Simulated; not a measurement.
# Ca2Ni2N2, HSE06: a self-consistent calculation at fixed positions

Program: an electronic-structure code (development build), plane waves with its own PAW datasets. The cell matches entry 1005001 of the Crystallography Open Database, at 1.006 times its volume per atom.

## Input

Lengths are in Å, energies in eV and positions fractional. Keys for the starting density, mixing and convergence are left out.

```yaml
crystal:
  lattice:
    - [3.58829084, 0.0, 0.0]
    - [0.0, 3.58829084, 0.0]
    - [0.0, 0.0, 7.02406755]
  atoms:
    - { symbol: Ca, position: [0.0, 0.0, 0.25] }
    - { symbol: Ca, position: [0.0, 0.0, 0.75] }
    - { symbol: Ni, position: [0.5, 0.5, 0.0], spin: 2.0 }
    - { symbol: Ni, position: [0.5, 0.5, 0.5], spin: 2.0 }
    - { symbol: "N", position: [0.0, 0.5, 0.0] }
    - { symbol: "N", position: [0.5, 0.0, 0.5] }
kpoints:
  mp_grid: { grid: [5, 5, 3], shift: [0, 0, 0] }
magnetization:
  spin_polarized: true
scf:
  occupations: { method: fermi_dirac }
hamiltonian:
  pseudopotentials: { kind: paw }
  xc: hse06
basis:
  ecutwfc: 420
```

## Result

- Free energy: -16082.2746 eV per cell, -2680.3791 eV per atom (its zero depends on the PAW datasets)
- Energy extrapolated to zero smearing: -16082.2646 eV per cell
- Valence electrons: 66
- k-points at the start of the run: 12
- Spin: collinear
- Total spin moment of the cell: about 2.0 μB

Electrons near each atom are the smooth valence density's integral over a sphere (radii in Å: Ca 1.40, Ni 1.38, N 1.02). The spheres may overlap, only waves up to 11 Å⁻¹ are summed, and the values aren't ionic charges. The spin moments are the program's own, from other spheres that don't overlap.

| Atom | Electrons | Spin moment, μB |
|---|---|---|
| Ca 1 | 8.58 | -0.01 |
| Ca 2 | 8.58 | -0.01 |
| Ni 3 | 18.34 | 0.81 |
| Ni 4 | 18.34 | 0.81 |
| N 5 | 4.99 | 0.25 |
| N 6 | 4.99 | 0.25 |

Long-wave Fourier components of the smooth valence density, as its integral over the cell times exp(-iG·r), in electrons:

| h k l | d, Å | Re | Im |
|---|---|---|---|
| 0 1 0 | 3.588 | -16.5 | 0.00 |
| 1 0 0 | 3.588 | -16.5 | 0.00 |
| 0 0 2 | 3.512 | 24.2 | 0.00 |
| 0 1 1 | 3.196 | -7.28 | 0.00 |
| 0 1 -1 | 3.196 | -7.28 | 0.00 |
| 1 0 1 | 3.196 | 7.28 | 0.00 |
| 1 0 -1 | 3.196 | 7.28 | 0.00 |
| 1 1 0 | 2.537 | 28.8 | 0.00 |
| 1 -1 0 | 2.537 | 28.8 | 0.00 |
| 0 1 2 | 2.510 | -34.1 | 0.00 |
| 0 1 -2 | 2.510 | -34.1 | 0.00 |
| 1 0 2 | 2.510 | -34.1 | 0.00 |
| 1 0 -2 | 2.510 | -34.1 | 0.00 |
| 1 1 2 | 2.057 | 9.66 | 0.00 |

This state isn't known to be the ground state.
